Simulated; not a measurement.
# K4Zr2I, a composed functional: a self-consistent calculation at fixed positions

Program: an electronic-structure code (development build), plane waves with its own PAW datasets. The cell is a crystal's, with a point defect. It was generated, and needn't be a real material.

## Input

Lengths are in Å, energies in eV and positions fractional. Keys for the starting density, mixing and convergence are left out.

```yaml
crystal:
  lattice:
    - [3.587781, 6.168166, 0.001468]
    - [3.602649, -6.176759, -0.004823]
    - [0.003537, -0.003834, -7.552704]
  atoms:
    - { symbol: K, position: [0.652442, 0.290007, 0.738854] }
    - { symbol: K, position: [0.289136, 0.67477, 0.239574] }
    - { symbol: Zr, position: [0.298729, 0.617404, 0.723033] }
    - { symbol: Zr, position: [0.717173, 0.384946, 0.266215] }
    - { symbol: K, position: [0.021159, 0.999372, 0.039566] }
    - { symbol: K, position: [0.967618, 0.987142, 0.483714] }
    - { symbol: I, position: [0.61657, 0.586757, 0.013559] }
kpoints:
  mp_grid: { grid: [3, 3, 3], shift: [0.0, 0.0, 0.5] }
magnetization:
  spin_polarized: false
scf:
  occupations: { method: fermi_dirac }
  lower_state_search: "off"
hamiltonian:
  pseudopotentials: { kind: paw }
  xc: { exchange: { pbe: 0.62, slater: 0.38 }, correlation: pbesol }
basis:
  ecutwfc: 420
```

## Result

- Free energy: -21770.9095 eV per cell, -3110.1299 eV per atom (its zero depends on the PAW datasets)
- Energy extrapolated to zero smearing: -21770.6137 eV per cell
- Valence electrons: 77
- k-points at the start of the run: 14
- Spin: not polarised

Electrons near each atom are the smooth valence density's integral over a sphere (radii in Å: K 1.40, Zr 1.40, I 1.40). The spheres may overlap, only waves up to 11 Å⁻¹ are summed, and the values aren't ionic charges.

| Atom | Electrons |
|---|---|
| K 1 | 7.85 |
| K 2 | 7.85 |
| Zr 3 | 9.75 |
| Zr 4 | 9.88 |
| K 5 | 7.86 |
| K 6 | 7.81 |
| I 7 | 15.21 |

Long-wave Fourier components of the smooth valence density, as its integral over the cell times exp(-iG·r), in electrons:

| h k l | d, Å | Re | Im |
|---|---|---|---|
| 0 0 1 | 7.553 | 12.2 | -4.19 |
| 0 1 0 | 6.220 | -17.7 | 7.82 |
| 1 0 0 | 6.207 | -7.31 | 9.53 |
| 1 -1 0 | 6.172 | 9.74 | -3.25 |
| 0 1 1 | 4.804 | -8.15 | 7.14 |
| 0 1 -1 | 4.798 | -11.9 | 6.70 |
| 1 0 1 | 4.796 | -4.16 | 1.98 |
| 1 0 -1 | 4.795 | -14.5 | 11.1 |
| 1 -1 -1 | 4.782 | 20.0 | -2.05 |
| 1 -1 1 | 4.777 | 8.01 | -6.17 |
| 0 0 2 | 3.776 | -2.81 | -6.27 |
| 1 1 0 | 3.595 | 37.2 | -7.61 |
| 1 -2 0 | 3.575 | 24.0 | -5.41 |
| 2 -1 0 | 3.568 | 27.9 | 11.0 |

This state isn't known to be the ground state.
